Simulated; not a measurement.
# YRbSe2, a composed functional: a self-consistent calculation at fixed positions

Program: an electronic-structure code (development build), plane waves with its own PAW datasets. The cell is a known structure type with other elements put in, at an estimated volume. It was generated, and needn't be a real material.

## Input

Lengths are in Å, energies in eV and positions fractional. Keys for the starting density, mixing and convergence are left out.

```yaml
crystal:
  lattice:
    - [4.21812, 0.0, 0.0]
    - [-2.10906, 3.653001, 0.0]
    - [0.0, -2.435331, 7.651132]
  atoms:
    - { symbol: "Y", position: [0.5, 0.0, 0.5] }
    - { symbol: Rb, position: [0.0, 0.0, 0.0] }
    - { symbol: Se, position: [0.23444, 0.46888, 0.70332] }
    - { symbol: Se, position: [0.76556, 0.53112, 0.29668] }
kpoints:
  mp_grid: { grid: [3, 3, 1], shift: [0, 0, 0] }
magnetization:
  spin_polarized: false
scf:
  occupations: { method: fermi_dirac }
hamiltonian:
  pseudopotentials: { kind: paw }
  xc:
    exchange: pbe
    correlation: pbe
    exx: { coeff: 0.23, omega: 0.176 }
basis:
  ecutwfc: 420
```

## Result

The hybrid ran on the mesh above. Its free energy and density were then corrected to a 5×5×3 mesh, by adding the change that a PBE run showed between the two meshes.

- Free energy: -18069.0197 eV per cell, -4517.2549 eV per atom (its zero depends on the PAW datasets)
- Valence electrons: 52
- k-points at the start of the run: 4
- Spin: not polarised

Electrons near each atom are the smooth valence density's integral over a sphere (radii in Å: Y 1.40, Rb 1.40, Se 1.40). The spheres may overlap, only waves up to 11 Å⁻¹ are summed, and the values aren't ionic charges.

| Atom | Electrons |
|---|---|
| Y 1 | 8.72 |
| Rb 2 | 7.48 |
| Se 3 | 15.14 |
| Se 4 | 15.14 |

Long-wave Fourier components of the smooth valence density, as its integral over the cell times exp(-iG·r), in electrons:

| h k l | d, Å | Re | Im |
|---|---|---|---|
| 0 0 1 | 7.651 | -10.4 | 0.00 |
| 0 0 2 | 3.826 | -9.03 | 0.00 |
| 0 1 -1 | 3.608 | 1.33 | 0.00 |
| 1 0 0 | 3.608 | 1.33 | 0.00 |
| 1 -1 0 | 3.608 | 1.33 | 0.00 |
| 0 1 0 | 3.481 | -12.5 | 0.00 |
| 1 0 -1 | 3.481 | -12.5 | 0.00 |
| 1 -1 1 | 3.481 | -12.5 | 0.00 |
| 0 1 -2 | 3.082 | 30.3 | 0.00 |
| 1 0 1 | 3.082 | 30.3 | 0.00 |
| 1 -1 -1 | 3.082 | 30.3 | 0.00 |
| 0 1 1 | 2.858 | 8.95 | 0.00 |
| 1 0 -2 | 2.858 | 8.95 | 0.00 |
| 1 -1 2 | 2.858 | 8.95 | 0.00 |

This state isn't known to be the ground state.
